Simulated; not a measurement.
# Fe3Al8RbPb4HoP, PBE: a self-consistent calculation at fixed positions

Program: an electronic-structure code (development build), plane waves with its own PAW datasets. The cell is a stack of two films. It was generated, and needn't be a real material.

## Input

Lengths are in Å, energies in eV and positions fractional. Keys for the starting density, mixing and convergence are left out.

```yaml
crystal:
  lattice:
    - [4.31083, -0.008534, -0.029873]
    - [-0.008534, 4.04098, -0.029323]
    - [-0.152753, -0.149942, 22.133434]
  atoms:
    - { symbol: Fe, position: [0.50474, 0.092564, 0.668185] }
    - { symbol: Al, position: [0.037118, 0.0772, 0.669012] }
    - { symbol: Al, position: [0.494651, 0.57735, 0.677413] }
    - { symbol: Rb, position: [0.466347, 0.05738, 0.251774] }
    - { symbol: Pb, position: [0.051094, 0.535909, 0.353623] }
    - { symbol: Pb, position: [0.943714, 0.615636, 0.16842] }
    - { symbol: Pb, position: [0.996294, 0.552862, 0.578688] }
    - { symbol: Pb, position: [0.988042, 0.590195, 0.776696] }
    - { symbol: Fe, position: [0.550818, 0.030708, 0.45874] }
    - { symbol: Fe, position: [0.502777, 0.056957, 0.054111] }
    - { symbol: Al, position: [0.510522, 0.019204, 0.571693] }
    - { symbol: Al, position: [0.514123, 0.035231, 0.789166] }
    - { symbol: Al, position: [0.00353, 0.031238, 0.43554] }
    - { symbol: Al, position: [0.487274, 0.555301, 0.431835] }
    - { symbol: Al, position: [0.029815, 0.030092, 0.082952] }
    - { symbol: Al, position: [0.54312, 0.545571, 0.074491] }
    - { symbol: Ho, position: [0.721118, 0.4905, 0.931619] }
    - { symbol: P, position: [0.247886, 0.975096, 0.91902] }
kpoints:
  mp_grid: { grid: [4, 5, 1], shift: [0.0, 0.5, 0.0] }
magnetization:
  spin_polarized: false
scf:
  occupations: { method: fermi_dirac }
  lower_state_search: "off"
hamiltonian:
  pseudopotentials: { kind: paw }
  xc: pbe
basis:
  ecutwfc: 420
```

## Result

- Free energy: -80697.7141 eV per cell, -4483.2063 eV per atom (its zero depends on the PAW datasets)
- Energy extrapolated to zero smearing: -80697.1673 eV per cell
- Valence electrons: 163
- k-points at the start of the run: 11
- Spin: not polarised

Electrons near each atom are the smooth valence density's integral over a sphere (radii in Å: Fe 1.40, Al 1.40, Rb 1.40, Pb 1.40, Ho 1.40, P 1.39). The spheres may overlap, only waves up to 11 Å⁻¹ are summed, and the values aren't ionic charges.

| Atom | Electrons |
|---|---|
| Fe 1 | 16.86 |
| Al 2 | 2.75 |
| Al 3 | 3.03 |
| Rb 4 | 7.51 |
| Pb 5 | 12.20 |
| Pb 6 | 12.16 |
| Pb 7 | 12.09 |
| Pb 8 | 12.09 |
| Fe 9 | 16.35 |
| Fe 10 | 16.20 |
| Al 11 | 2.35 |
| Al 12 | 1.88 |
| Al 13 | 2.63 |
| Al 14 | 2.78 |
| Al 15 | 2.45 |
| Al 16 | 2.81 |
| Ho 17 | 18.83 |
| P 18 | 4.26 |

Long-wave Fourier components of the smooth valence density, as its integral over the cell times exp(-iG·r), in electrons:

| h k l | d, Å | Re | Im |
|---|---|---|---|
| 0 0 1 | 22.130 | -1.37 | 7.97 |
| 0 0 2 | 11.065 | 12.1 | -7.00 |
| 0 0 3 | 7.377 | 11.6 | -5.36 |
| 0 0 4 | 5.532 | -7.05 | 19.3 |
| 0 0 5 | 4.426 | -3.38 | -1.62 |
| 1 0 0 | 4.311 | -12.6 | 17.8 |
| 1 0 -1 | 4.242 | 2.13 | 14.4 |
| 1 0 1 | 4.220 | -9.34 | 8.92 |
| 0 1 0 | 4.041 | -2.48 | -0.32 |
| 1 0 -2 | 4.035 | -15.9 | 4.39 |
| 1 0 2 | 3.998 | -26.7 | 19.8 |
| 0 1 -1 | 3.985 | -14.1 | 6.47 |
| 0 1 1 | 3.965 | -7.07 | -4.10 |
| 0 1 -2 | 3.813 | 12.9 | 11.6 |

This state isn't known to be the ground state.
